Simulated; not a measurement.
# Ge4Tb4Pt4, PBE: a self-consistent calculation at fixed positions

Program: an electronic-structure code (development build), plane waves with its own PAW datasets. The cell is strained, with displaced atoms. It was generated, and needn't be a real material.

## Input

Lengths are in Å, energies in eV and positions fractional. Keys for the starting density, mixing and convergence are left out.

```yaml
crystal:
  lattice:
    - [6.999846, -0.02805, 0.02419]
    - [-0.017385, 4.311172, -0.012011]
    - [0.026159, -0.020956, 7.632428]
  atoms:
    - { symbol: Ge, position: [0.278257, 0.234043, 0.384126] }
    - { symbol: Ge, position: [0.204572, 0.75213, 0.904134] }
    - { symbol: Ge, position: [0.813207, 0.282862, 0.073755] }
    - { symbol: Ge, position: [0.6964, 0.697776, 0.587236] }
    - { symbol: Tb, position: [0.030331, 0.237554, 0.708465] }
    - { symbol: Tb, position: [0.495335, 0.785674, 0.208298] }
    - { symbol: Tb, position: [0.525057, 0.255885, 0.7937] }
    - { symbol: Tb, position: [0.010272, 0.76476, 0.303916] }
    - { symbol: Pt, position: [0.22152, 0.283296, 0.073789] }
    - { symbol: Pt, position: [0.286462, 0.796644, 0.593347] }
    - { symbol: Pt, position: [0.768474, 0.23221, 0.413296] }
    - { symbol: Pt, position: [0.759484, 0.723178, 0.925779] }
kpoints:
  mp_grid: { grid: [3, 4, 3], shift: [0.0, 0.0, 0.5] }
magnetization:
  spin_polarized: false
scf:
  occupations: { method: fermi_dirac }
  lower_state_search: "off"
hamiltonian:
  pseudopotentials: { kind: paw }
  xc: pbe
basis:
  ecutwfc: 420
```

## Result

- Free energy: -107037.4523 eV per cell, -8919.7877 eV per atom (its zero depends on the PAW datasets)
- Energy extrapolated to zero smearing: -107035.8783 eV per cell
- Valence electrons: 204
- k-points at the start of the run: 19
- Spin: not polarised

Electrons near each atom are the smooth valence density's integral over a sphere (radii in Å: Ge 1.40, Tb 1.40, Pt 1.40). The spheres may overlap, only waves up to 11 Å⁻¹ are summed, and the values aren't ionic charges.

| Atom | Electrons |
|---|---|
| Ge 1 | 13.26 |
| Ge 2 | 13.30 |
| Ge 3 | 13.34 |
| Ge 4 | 13.16 |
| Tb 5 | 16.99 |
| Tb 6 | 16.95 |
| Tb 7 | 17.02 |
| Tb 8 | 17.04 |
| Pt 9 | 17.19 |
| Pt 10 | 17.14 |
| Pt 11 | 17.12 |
| Pt 12 | 17.25 |

Long-wave Fourier components of the smooth valence density, as its integral over the cell times exp(-iG·r), in electrons:

| h k l | d, Å | Re | Im |
|---|---|---|---|
| 0 0 1 | 7.632 | 2.13 | 0.64 |
| 1 0 0 | 7.000 | 4.02 | -2.62 |
| 1 0 1 | 5.176 | -1.61 | -3.29 |
| 1 0 -1 | 5.141 | -0.15 | 4.89 |
| 0 1 0 | 4.311 | 0.80 | -1.10 |
| 0 0 2 | 3.816 | -2.51 | 4.28 |
| 0 1 -1 | 3.763 | -11.7 | 1.76 |
| 0 1 1 | 3.745 | -5.33 | -5.22 |
| 1 -1 0 | 3.684 | -1.66 | -0.81 |
| 1 1 0 | 3.658 | -0.97 | -16.5 |
| 2 0 0 | 3.500 | -30.9 | -5.46 |
| 1 0 2 | 3.360 | -2.82 | 12.7 |
| 1 0 -2 | 3.341 | 10.6 | 2.96 |
| 1 -1 1 | 3.329 | 10.6 | 4.01 |

This state isn't known to be the ground state.
